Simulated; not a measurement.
# RuEuSe2, PBE: a self-consistent calculation at fixed positions

Program: an electronic-structure code (development build), plane waves with its own PAW datasets. The cell is a known structure type with other elements put in, at an estimated volume. It was generated, and needn't be a real material.

## Input

Lengths are in Å, energies in eV and positions fractional. Keys for the starting density, mixing and convergence are left out.

```yaml
crystal:
  lattice:
    - [1.980405, 3.430161, 0.0]
    - [-1.980405, 3.430161, 0.0]
    - [-1.980405, 1.143384, 7.289268]
  atoms:
    - { symbol: Ru, position: [0.5, 0.0, 0.5] }
    - { symbol: Eu, position: [0.0, 0.0, 0.0] }
    - { symbol: Se, position: [0.2653, 0.4694, 0.7959] }
    - { symbol: Se, position: [0.7347, 0.5306, 0.2041] }
kpoints:
  mp_grid: { grid: [5, 6, 3], shift: [0.0, 0.5, 0.0] }
magnetization:
  spin_polarized: false
scf:
  occupations: { method: fermi_dirac }
  lower_state_search: "off"
hamiltonian:
  pseudopotentials: { kind: paw }
  xc: pbe
basis:
  ecutwfc: 420
```

## Result

- Free energy: -25577.0094 eV per cell, -6394.2524 eV per atom (its zero depends on the PAW datasets)
- Energy extrapolated to zero smearing: -25576.5662 eV per cell
- Valence electrons: 65
- k-points at the start of the run: 45
- Spin: not polarised

Electrons near each atom are the smooth valence density's integral over a sphere (radii in Å: Ru 1.40, Eu 1.40, Se 1.40). The spheres may overlap, only waves up to 11 Å⁻¹ are summed, and the values aren't ionic charges.

| Atom | Electrons |
|---|---|
| Ru 1 | 14.48 |
| Eu 2 | 14.99 |
| Se 3 | 15.10 |
| Se 4 | 15.10 |

Long-wave Fourier components of the smooth valence density, as its integral over the cell times exp(-iG·r), in electrons:

| h k l | d, Å | Re | Im |
|---|---|---|---|
| 0 0 1 | 7.289 | 8.97 | 0.00 |
| 0 0 2 | 3.645 | 2.09 | 0.00 |
| 0 1 1 | 3.389 | -2.24 | 0.00 |
| 1 0 0 | 3.389 | -2.24 | 0.00 |
| 1 1 0 | 3.389 | -2.24 | 0.00 |
| 1 1 1 | 3.273 | -1.86 | 0.00 |
| 0 1 0 | 3.273 | -1.86 | 0.00 |
| 1 0 -1 | 3.273 | -1.86 | 0.00 |
| 0 1 2 | 2.906 | 38.4 | 0.00 |
| 1 0 1 | 2.906 | 38.4 | 0.00 |
| 1 1 -1 | 2.906 | 38.4 | 0.00 |
| 0 1 -1 | 2.699 | -9.45 | 0.00 |
| 1 0 -2 | 2.699 | -9.45 | 0.00 |
| 1 1 2 | 2.699 | -9.45 | 0.00 |

This state isn't known to be the ground state.
